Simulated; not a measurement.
# As4Te6, r2SCAN: a self-consistent calculation at fixed positions

Program: an electronic-structure code (development build), plane waves with its own PAW datasets. The cell is a known structure type with other elements put in, at an estimated volume. It was generated, and needn't be a real material.

## Input

Lengths are in Å, energies in eV and positions fractional. Keys for the starting density, mixing and convergence are left out.

```yaml
crystal:
  lattice:
    - [0.0, 3.952839, 0.0]
    - [7.084377, -1.976419, 0.0]
    - [0.859896, 0.0, -9.828654]
  atoms:
    - { symbol: As, position: [0.205, 0.41, 0.855] }
    - { symbol: As, position: [0.795, 0.59, 0.145] }
    - { symbol: As, position: [0.615, 0.23, 0.555] }
    - { symbol: As, position: [0.385, 0.77, 0.445] }
    - { symbol: Te, position: [0.032, 0.064, 0.718] }
    - { symbol: Te, position: [0.968, 0.936, 0.282] }
    - { symbol: Te, position: [0.78, 0.56, 0.663] }
    - { symbol: Te, position: [0.22, 0.44, 0.337] }
    - { symbol: Te, position: [0.375, 0.75, 0.966] }
    - { symbol: Te, position: [0.625, 0.25, 0.034] }
kpoints:
  mp_grid: { grid: [5, 3, 2], shift: [0.5, 0.0, 0.5] }
magnetization:
  spin_polarized: false
scf:
  occupations: { method: fermi_dirac }
  lower_state_search: "off"
hamiltonian:
  pseudopotentials: { kind: paw }
  xc: r2scan
basis:
  ecutwfc: 500
```

## Result

- Free energy: -61426.9348 eV per cell, -6142.6935 eV per atom (its zero depends on the PAW datasets)
- Energy extrapolated to zero smearing: -61426.9298 eV per cell
- Valence electrons: 156
- k-points at the start of the run: 15
- Spin: not polarised

Electrons near each atom are the smooth valence density's integral over a sphere (radii in Å: As 1.40, Te 1.40). The spheres may overlap, only waves up to 11 Å⁻¹ are summed, and the values aren't ionic charges.

| Atom | Electrons |
|---|---|
| As 1 | 13.90 |
| As 2 | 13.90 |
| As 3 | 13.86 |
| As 4 | 13.86 |
| Te 5 | 14.05 |
| Te 6 | 14.05 |
| Te 7 | 14.10 |
| Te 8 | 14.10 |
| Te 9 | 14.07 |
| Te 10 | 14.07 |

Long-wave Fourier components of the smooth valence density, as its integral over the cell times exp(-iG·r), in electrons:

| h k l | d, Å | Re | Im |
|---|---|---|---|
| 0 0 1 | 9.829 | -1.60 | 0.00 |
| 0 1 0 | 7.057 | -20.0 | 0.00 |
| 0 1 1 | 5.985 | 7.55 | 0.00 |
| 0 1 -1 | 5.510 | -24.5 | 0.00 |
| 0 0 2 | 4.914 | 1.20 | 0.00 |
| 0 1 2 | 4.209 | -10.9 | 0.00 |
| 0 1 -2 | 3.877 | 5.60 | 0.00 |
| 1 0 0 | 3.806 | -0.42 | 0.00 |
| 1 -1 0 | 3.806 | -0.42 | 0.00 |
| 1 -1 -1 | 3.578 | -0.46 | 0.00 |
| 1 0 1 | 3.578 | -0.46 | 0.00 |
| 0 2 0 | 3.529 | -2.98 | 0.00 |
| 1 0 -1 | 3.522 | -2.98 | 0.00 |
| 1 -1 1 | 3.522 | -2.98 | 0.00 |

This state isn't known to be the ground state.
